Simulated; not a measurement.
# W2Sn2B2, PBE: a self-consistent calculation at fixed positions

Program: an electronic-structure code (development build), plane waves with its own PAW datasets. The cell is a known structure type with other elements put in, then strained and with its atoms displaced. It was generated, and needn't be a real material.

## Input

Lengths are in Å, energies in eV and positions fractional. Keys for the starting density, mixing and convergence are left out.

```yaml
crystal:
  lattice:
    - [3.48664, -0.014374, 0.00367]
    - [1.774537, -7.548677, 0.094316]
    - [-0.003556, 0.041259, -3.413161]
  atoms:
    - { symbol: W, position: [0.895386, 0.19013, 0.787579] }
    - { symbol: W, position: [0.098648, 0.812474, 0.224116] }
    - { symbol: Sn, position: [0.33417, 0.388643, 0.236403] }
    - { symbol: Sn, position: [0.679993, 0.616502, 0.73898] }
    - { symbol: B, position: [0.467059, 0.05648, 0.255284] }
    - { symbol: B, position: [0.527291, 0.929982, 0.752528] }
kpoints:
  mp_grid: { grid: [5, 3, 5], shift: [0.0, 0.0, 0.0] }
magnetization:
  spin_polarized: false
scf:
  occupations: { method: fermi_dirac }
  lower_state_search: "off"
hamiltonian:
  pseudopotentials: { kind: paw }
  xc: pbe
basis:
  ecutwfc: 420
```

## Result

- Free energy: -33126.1346 eV per cell, -5521.0224 eV per atom (its zero depends on the PAW datasets)
- Energy extrapolated to zero smearing: -33126.0724 eV per cell
- Valence electrons: 62
- k-points at the start of the run: 38
- Spin: not polarised

Electrons near each atom are the smooth valence density's integral over a sphere (radii in Å: W 1.40, Sn 1.40, B 1.15). The spheres may overlap, only waves up to 11 Å⁻¹ are summed, and the values aren't ionic charges.

| Atom | Electrons |
|---|---|
| W 1 | 12.31 |
| W 2 | 12.35 |
| Sn 3 | 12.56 |
| Sn 4 | 12.59 |
| B 5 | 2.76 |
| B 6 | 2.80 |

Long-wave Fourier components of the smooth valence density, as its integral over the cell times exp(-iG·r), in electrons:

| h k l | d, Å | Re | Im |
|---|---|---|---|
| 0 1 0 | 7.540 | -4.83 | 0.43 |
| 0 2 0 | 3.770 | -7.94 | 0.35 |
| 0 0 1 | 3.412 | 3.51 | -0.12 |
| 1 1 0 | 3.403 | 7.05 | 0.21 |
| 1 0 0 | 3.391 | 1.87 | 0.57 |
| 0 1 -1 | 3.138 | -0.75 | -1.33 |
| 0 1 1 | 3.081 | 2.65 | -1.38 |
| 1 2 0 | 2.876 | 8.39 | -1.20 |
| 1 -1 0 | 2.854 | 8.95 | -0.47 |
| 0 2 -1 | 2.561 | -22.2 | 1.49 |
| 0 3 0 | 2.513 | -2.30 | 0.01 |
| 0 2 1 | 2.500 | 18.2 | 0.21 |
| 1 1 -1 | 2.419 | -16.8 | 1.57 |
| 1 0 1 | 2.410 | -16.6 | -0.31 |

This state isn't known to be the ground state.
